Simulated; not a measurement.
# NiCr2S4, r2SCAN: a self-consistent calculation at fixed positions

Program: an electronic-structure code (development build), plane waves with its own PAW datasets. The cell is strained, with displaced atoms. It was generated, and needn't be a real material. It carries a charge of +2 e.

## Input

Lengths are in Å, energies in eV and positions fractional. Keys for the starting density, mixing and convergence are left out.

```yaml
crystal:
  lattice:
    - [0.018521, 3.407656, -0.012247]
    - [5.882638, 0.032167, -0.021393]
    - [-2.810918, 1.708239, -5.525555]
  atoms:
    - { symbol: Ni, position: [0.492395, 0.499882, 0.001392] }
    - { symbol: Cr, position: [0.24775, 0.771582, 0.515319] }
    - { symbol: Cr, position: [0.753846, 0.237299, 0.478944] }
    - { symbol: S, position: [0.885485, 0.479466, 0.2517] }
    - { symbol: S, position: [0.12032, 0.520299, 0.737033] }
    - { symbol: S, position: [0.393761, 0.941381, 0.238274] }
    - { symbol: S, position: [0.619605, 0.058181, 0.75817] }
kpoints:
  mp_grid: { grid: [6, 4, 3], shift: [0.5, 0.5, 0.5] }
magnetization:
  spin_polarized: false
scf:
  occupations: { method: cold, width: 0.0153 }
  lower_state_search: "off"
hamiltonian:
  pseudopotentials: { kind: paw }
  xc: r2scan
total_charge: 2
basis:
  ecutwfc: 500
```

## Result

- Free energy: -16256.8512 eV per cell, -2322.4073 eV per atom (its zero depends on the PAW datasets)
- Energy extrapolated to zero smearing: -16256.8510 eV per cell
- Valence electrons: 68
- k-points at the start of the run: 36
- Spin: not polarised

Electrons near each atom are the smooth valence density's integral over a sphere (radii in Å: Ni 1.38, Cr 1.40, S 1.32). The spheres may overlap, only waves up to 11 Å⁻¹ are summed, and the values aren't ionic charges.

| Atom | Electrons |
|---|---|
| Ni 1 | 17.62 |
| Cr 2 | 13.23 |
| Cr 3 | 13.21 |
| S 4 | 5.26 |
| S 5 | 5.25 |
| S 6 | 5.19 |
| S 7 | 5.18 |

Long-wave Fourier components of the smooth valence density, as the integral over the cell of the density times exp(-iG·r), in electrons:

| h k l | d, Å | Re | Im |
|---|---|---|---|
| 0 0 1 | 5.529 | -7.53 | -0.58 |
| 0 1 0 | 5.248 | -14.0 | -0.08 |
| 0 1 -1 | 5.138 | -17.0 | -0.19 |
| 1 0 1 | 3.263 | -12.5 | -0.33 |
| 1 0 0 | 3.250 | -13.7 | -0.58 |
| 0 1 1 | 3.160 | -16.2 | 0.18 |
| 0 1 -2 | 3.088 | -15.8 | -0.38 |
| 1 1 0 | 2.962 | 26.2 | 0.20 |
| 0 2 -1 | 2.940 | 27.0 | -1.14 |
| 1 -1 1 | 2.935 | 27.1 | 1.29 |
| 0 0 2 | 2.765 | 21.4 | -0.03 |
| 1 1 1 | 2.632 | -10.1 | 0.81 |
| 0 2 0 | 2.624 | 2.87 | 0.97 |
| 1 -1 0 | 2.599 | -10.6 | 0.42 |

This state isn't known to be the ground state. Spin polarisation was switched off, and a magnetic state may lie much lower.
